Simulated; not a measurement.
# Li2Mn2O4, PBE +U: a self-consistent calculation at fixed positions

Program: an electronic-structure code (development build), plane waves with its own PAW datasets. The cell matches entry 1513980 of the Crystallography Open Database, at 0.960 times its volume per atom.

## Input

Lengths are in Å, energies in eV and positions fractional. Keys for the starting density, mixing and convergence are left out.

```yaml
crystal:
  lattice:
    - [2.76811999, 0.0, 0.0]
    - [0.0, 4.4885766, 0.0]
    - [0.0, 0.0, 5.66941752]
  atoms:
    - { symbol: Li, position: [0.25, 0.25, 0.125] }
    - { symbol: Li, position: [0.75, 0.75, 0.875] }
    - { symbol: Mn, position: [0.25, 0.25, 0.643], spin: 4.5 }
    - { symbol: Mn, position: [0.75, 0.75, 0.357], spin: -4.5 }
    - { symbol: O, position: [0.25, 0.75, 0.136] }
    - { symbol: O, position: [0.75, 0.25, 0.864] }
    - { symbol: O, position: [0.25, 0.75, 0.6] }
    - { symbol: O, position: [0.75, 0.25, 0.4] }
kpoints:
  mp_grid: { grid: [6, 4, 3], shift: [0.5, 0.0, 0.5] }
magnetization:
  spin_polarized: true
scf:
  occupations: { method: fermi_dirac }
hamiltonian:
  pseudopotentials: { kind: paw }
  xc: pbe
  hubbard:
    projectors: all-electron-ortho-atomic
    sites: [{ species: Mn, l: d, u_eff: 1.65 }]
basis:
  ecutwfc: 420
```

## Result

- Free energy: -10479.8545 eV per cell, -1309.9818 eV per atom (its zero depends on the PAW datasets)
- Energy extrapolated to zero smearing: -10479.8527 eV per cell
- Valence electrons: 60
- k-points at the start of the run: 18
- Spin: collinear
- Total spin moment of the cell: about 0.0 μB

Electrons near each atom are the smooth valence density's integral over a sphere (radii in Å: Li 1.40, Mn 1.40, O 0.95). The spheres may overlap, only waves up to 11 Å⁻¹ are summed, and the values aren't ionic charges. The spin moments are the program's own, from other spheres that don't overlap.

| Atom | Electrons | Spin moment, μB |
|---|---|---|
| Li 1 | 3.45 | 0.00 |
| Li 2 | 3.45 | 0.00 |
| Mn 3 | 15.33 | 3.12 |
| Mn 4 | 15.33 | -3.12 |
| O 5 | 5.78 | -0.06 |
| O 6 | 5.78 | 0.06 |
| O 7 | 5.75 | 0.06 |
| O 8 | 5.75 | -0.06 |

Long-wave Fourier components of the smooth valence density, as its integral over the cell times exp(-iG·r), in electrons:

| h k l | d, Å | Re | Im |
|---|---|---|---|
| 0 0 1 | 5.669 | -14.5 | 0.00 |
| 0 1 1 | 3.519 | 16.2 | 0.00 |
| 0 1 -1 | 3.519 | -16.2 | 0.00 |
| 0 0 2 | 2.835 | -2.96 | 0.00 |
| 1 0 1 | 2.487 | 10.5 | 0.00 |
| 1 0 -1 | 2.487 | -10.5 | 0.00 |
| 0 1 2 | 2.397 | -5.89 | 0.00 |
| 0 1 -2 | 2.397 | 5.89 | 0.00 |
| 1 1 0 | 2.356 | -5.86 | 0.00 |
| 1 -1 0 | 2.356 | 5.86 | 0.00 |
| 0 2 0 | 2.244 | -33.9 | 0.00 |
| 1 1 1 | 2.176 | 6.90 | 0.00 |
| 1 1 -1 | 2.176 | 6.90 | 0.00 |
| 1 -1 1 | 2.176 | -6.90 | 0.00 |

This state isn't known to be the ground state.
